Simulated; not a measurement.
# Pb4Br2O10, r2SCAN: a self-consistent calculation at fixed positions

Program: an electronic-structure code (development build), plane waves with its own PAW datasets. The cell is a known structure type with other elements put in, then strained and with its atoms displaced. It was generated, and needn't be a real material.

## Input

Lengths are in Å, energies in eV and positions fractional. Keys for the starting density, mixing and convergence are left out.

```yaml
crystal:
  lattice:
    - [0.023249, 5.733267, 0.017742]
    - [6.542893, -2.839985, 0.020286]
    - [-2.384167, 2.837603, -6.222665]
  atoms:
    - { symbol: Pb, position: [0.275166, 0.385129, 0.82388] }
    - { symbol: Pb, position: [0.271742, 0.888966, 0.326651] }
    - { symbol: Pb, position: [0.589409, 0.043633, 0.819556] }
    - { symbol: Pb, position: [0.621349, 0.543975, 0.307897] }
    - { symbol: Br, position: [0.957454, 0.723313, 0.813018] }
    - { symbol: Br, position: [0.948299, 0.200604, 0.315756] }
    - { symbol: O, position: [0.694653, 0.497487, 0.947433] }
    - { symbol: O, position: [0.883895, 0.016761, 0.448008] }
    - { symbol: O, position: [0.275552, 0.921524, 0.693878] }
    - { symbol: O, position: [0.977897, 0.409475, 0.1824] }
    - { symbol: O, position: [0.0955, 0.479158, 0.561463] }
    - { symbol: O, position: [0.825964, 0.963642, 0.057282] }
    - { symbol: O, position: [0.598428, 0.233799, 0.448296] }
    - { symbol: O, position: [0.201972, 0.738146, 0.944573] }
    - { symbol: O, position: [0.296324, 0.216533, 0.176644] }
    - { symbol: O, position: [0.733306, 0.710789, 0.685746] }
kpoints:
  mp_grid: { grid: [4, 3, 3], shift: [0.0, 0.5, 0.0] }
magnetization:
  spin_polarized: false
scf:
  occupations: { method: fermi_dirac }
  lower_state_search: "off"
hamiltonian:
  pseudopotentials: { kind: paw }
  xc: r2scan
basis:
  ecutwfc: 500
```

## Result

- Free energy: -58932.7274 eV per cell, -3683.2955 eV per atom (its zero depends on the PAW datasets)
- Energy extrapolated to zero smearing: -58932.6209 eV per cell
- Valence electrons: 130
- k-points at the start of the run: 19
- Spin: not polarised

Electrons near each atom are the smooth valence density's integral over a sphere (radii in Å: Pb 1.40, Br 1.40, O 0.95). The spheres may overlap, only waves up to 11 Å⁻¹ are summed, and the values aren't ionic charges.

| Atom | Electrons |
|---|---|
| Pb 1 | 11.78 |
| Pb 2 | 11.79 |
| Pb 3 | 11.99 |
| Pb 4 | 11.87 |
| Br 5 | 6.99 |
| Br 6 | 7.10 |
| O 7 | 5.56 |
| O 8 | 5.67 |
| O 9 | 5.69 |
| O 10 | 5.59 |
| O 11 | 5.55 |
| O 12 | 5.59 |
| O 13 | 5.60 |
| O 14 | 5.63 |
| O 15 | 5.66 |
| O 16 | 5.66 |

Long-wave Fourier components of the smooth valence density, as its integral over the cell times exp(-iG·r), in electrons:

| h k l | d, Å | Re | Im |
|---|---|---|---|
| 0 0 1 | 6.221 | 1.23 | 0.39 |
| 0 1 0 | 6.107 | 0.84 | -0.59 |
| 0 1 -1 | 5.460 | 4.36 | -0.42 |
| 1 0 0 | 5.097 | -2.28 | -1.26 |
| 1 -1 1 | 5.055 | -2.04 | -3.31 |
| 1 -1 0 | 4.548 | -2.28 | -6.22 |
| 1 0 1 | 4.546 | 2.40 | -6.43 |
| 0 1 1 | 3.733 | -10.9 | 2.03 |
| 1 0 -1 | 3.530 | -3.15 | 3.09 |
| 1 -1 2 | 3.501 | 1.66 | 1.27 |
| 1 1 0 | 3.487 | -2.89 | 1.39 |
| 1 -2 1 | 3.461 | 3.44 | 2.35 |
| 0 1 -2 | 3.298 | 0.72 | -2.66 |
| 0 2 -1 | 3.247 | 0.15 | 2.49 |

This state isn't known to be the ground state.
